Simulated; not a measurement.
# P2Ir2Sb, PBEsol: a self-consistent calculation at fixed positions

Program: an electronic-structure code (development build), plane waves with its own PAW datasets. The cell is a known structure type with other elements put in, at an estimated volume. It was generated, and needn't be a real material.

## Input

Lengths are in Å, energies in eV and positions fractional. Keys for the starting density, mixing and convergence are left out.

```yaml
crystal:
  lattice:
    - [0.0, 3.96233633, 0.0]
    - [3.96233633, 0.0, 0.0]
    - [1.98116817, 1.98116817, -5.13150865]
  atoms:
    - { symbol: P, position: [0.3643, 0.3643, 0.2714] }
    - { symbol: P, position: [0.6357, 0.6357, 0.7286] }
    - { symbol: Ir, position: [0.75, 0.25, 0.5], spin: 1, spin_axis: [0.33886, 0.33886, -0.87769] }
    - { symbol: Ir, position: [0.25, 0.75, 0.5], spin: -1, spin_axis: [0.33886, 0.33886, -0.87769] }
    - { symbol: Sb, position: [0.0, 0.0, 0.0] }
kpoints:
  mp_grid: { grid: [5, 5, 4], shift: [0.5, 0.5, 0.0] }
magnetization:
  noncollinear: true
  spin_orbit: false
scf:
  occupations: { method: fermi_dirac, width: 0.0142 }
hamiltonian:
  pseudopotentials: { kind: paw }
  xc: pbesol
basis:
  ecutwfc: 420
```

## Result

- Free energy: -31486.2909 eV per cell, -6297.2582 eV per atom (its zero depends on the PAW datasets)
- Energy extrapolated to zero smearing: -31486.2895 eV per cell
- Valence electrons: 59
- k-points at the start of the run: 33
- Spin: spinor wavefunctions, with every site's spin moment under 0.01 μB

Electrons near each atom are the smooth valence density's integral over a sphere (radii in Å: P 1.39, Ir 1.40, Sb 1.40). The spheres may overlap, only waves up to 11 Å⁻¹ are summed, and the values aren't ionic charges.

| Atom | Electrons |
|---|---|
| P 1 | 5.37 |
| P 2 | 5.37 |
| Ir 3 | 16.53 |
| Ir 4 | 16.53 |
| Sb 5 | 12.91 |

Long-wave Fourier components of the smooth valence density, as its integral over the cell times exp(-iG·r), in electrons:

| h k l | d, Å | Re | Im |
|---|---|---|---|
| 0 0 1 | 5.131 | -16.7 | 0.00 |
| 0 1 0 | 3.696 | 6.90 | 0.00 |
| 0 1 1 | 3.696 | 6.91 | 0.00 |
| 1 0 0 | 3.696 | 6.90 | 0.00 |
| 1 0 1 | 3.696 | 6.91 | 0.00 |
| 1 1 1 | 2.802 | -7.37 | 0.00 |
| 1 -1 0 | 2.802 | -7.37 | 0.00 |
| 0 1 2 | 2.589 | 9.71 | 0.00 |
| 0 1 -1 | 2.589 | 9.71 | 0.00 |
| 1 0 2 | 2.589 | 9.71 | 0.00 |
| 1 0 -1 | 2.589 | 9.71 | 0.00 |
| 0 0 2 | 2.566 | 22.1 | 0.00 |
| 1 1 0 | 2.459 | 22.9 | 0.00 |
| 1 1 2 | 2.459 | 22.9 | 0.00 |

This state isn't known to be the ground state.
